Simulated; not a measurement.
# ZrCrS2, HSE06: a self-consistent calculation at fixed positions

Program: an electronic-structure code (development build), plane waves with its own PAW datasets. The cell is a known structure type with other elements put in, then strained and with its atoms displaced. It was generated, and needn't be a real material.

## Input

Lengths are in Å, energies in eV and positions fractional. Keys for the starting density, mixing and convergence are left out.

```yaml
crystal:
  lattice:
    - [1.80129, 3.070446, 0.136318]
    - [-1.781466, 3.059001, 0.044437]
    - [0.160761, -1.853051, 6.559697]
  atoms:
    - { symbol: Zr, position: [0.472277, 0.527603, 0.509985] }
    - { symbol: Cr, position: [0.003411, 0.990863, 0.005762], spin: 3.0 }
    - { symbol: S, position: [0.223774, 0.238433, 0.811881] }
    - { symbol: S, position: [0.735345, 0.792072, 0.176814] }
kpoints:
  mp_grid: { grid: [4, 4, 2], shift: [0, 0, 0] }
magnetization:
  spin_polarized: true
scf:
  occupations: { method: fermi_dirac, width: 0.0936 }
hamiltonian:
  pseudopotentials: { kind: paw }
  xc: hse06
basis:
  ecutwfc: 420
```

## Result

The hybrid ran on the mesh above. Its free energy and density were then corrected to a 6×6×3 mesh, by adding the change that a PBE run showed between the two meshes.

- Free energy: -9370.2691 eV per cell, -2342.5673 eV per atom (its zero depends on the PAW datasets)
- Valence electrons: 38
- k-points at the start of the run: 20
- Spin: collinear
- Total spin moment of the cell: about 2.9 μB

Electrons near each atom are the smooth valence density's integral over a sphere (radii in Å: Zr 1.40, Cr 1.40, S 1.32). The spheres may overlap, only waves up to 11 Å⁻¹ are summed, and the values aren't ionic charges. The spin moments are the program's own, from other spheres that don't overlap.

| Atom | Electrons | Spin moment, μB |
|---|---|---|
| Zr 1 | 9.74 | -0.28 |
| Cr 2 | 13.78 | 2.93 |
| S 3 | 5.59 | -0.02 |
| S 4 | 5.66 | -0.02 |

Long-wave Fourier components of the smooth valence density, as its integral over the cell times exp(-iG·r), in electrons:

| h k l | d, Å | Re | Im |
|---|---|---|---|
| 0 0 1 | 6.605 | 6.83 | 0.32 |
| 0 0 2 | 3.303 | 12.4 | -1.88 |
| 1 0 0 | 3.093 | 3.92 | -1.20 |
| 0 1 0 | 3.041 | 4.65 | 1.48 |
| 1 1 -1 | 2.999 | 0.44 | 0.31 |
| 1 1 0 | 2.973 | 9.95 | 0.18 |
| 0 1 -1 | 2.957 | 10.7 | 0.82 |
| 1 0 -1 | 2.895 | 10.1 | 1.04 |
| 1 0 1 | 2.716 | 17.8 | 0.70 |
| 0 1 1 | 2.601 | 17.0 | -1.18 |
| 1 1 -2 | 2.539 | 14.8 | 1.44 |
| 1 1 1 | 2.493 | 2.98 | 0.25 |
| 0 1 -2 | 2.451 | 0.62 | 1.79 |
| 1 0 -2 | 2.357 | 1.47 | -0.98 |

This state isn't known to be the ground state. A hybrid can settle in a wrong state on a partly filled d or f shell, so these values are doubtful.
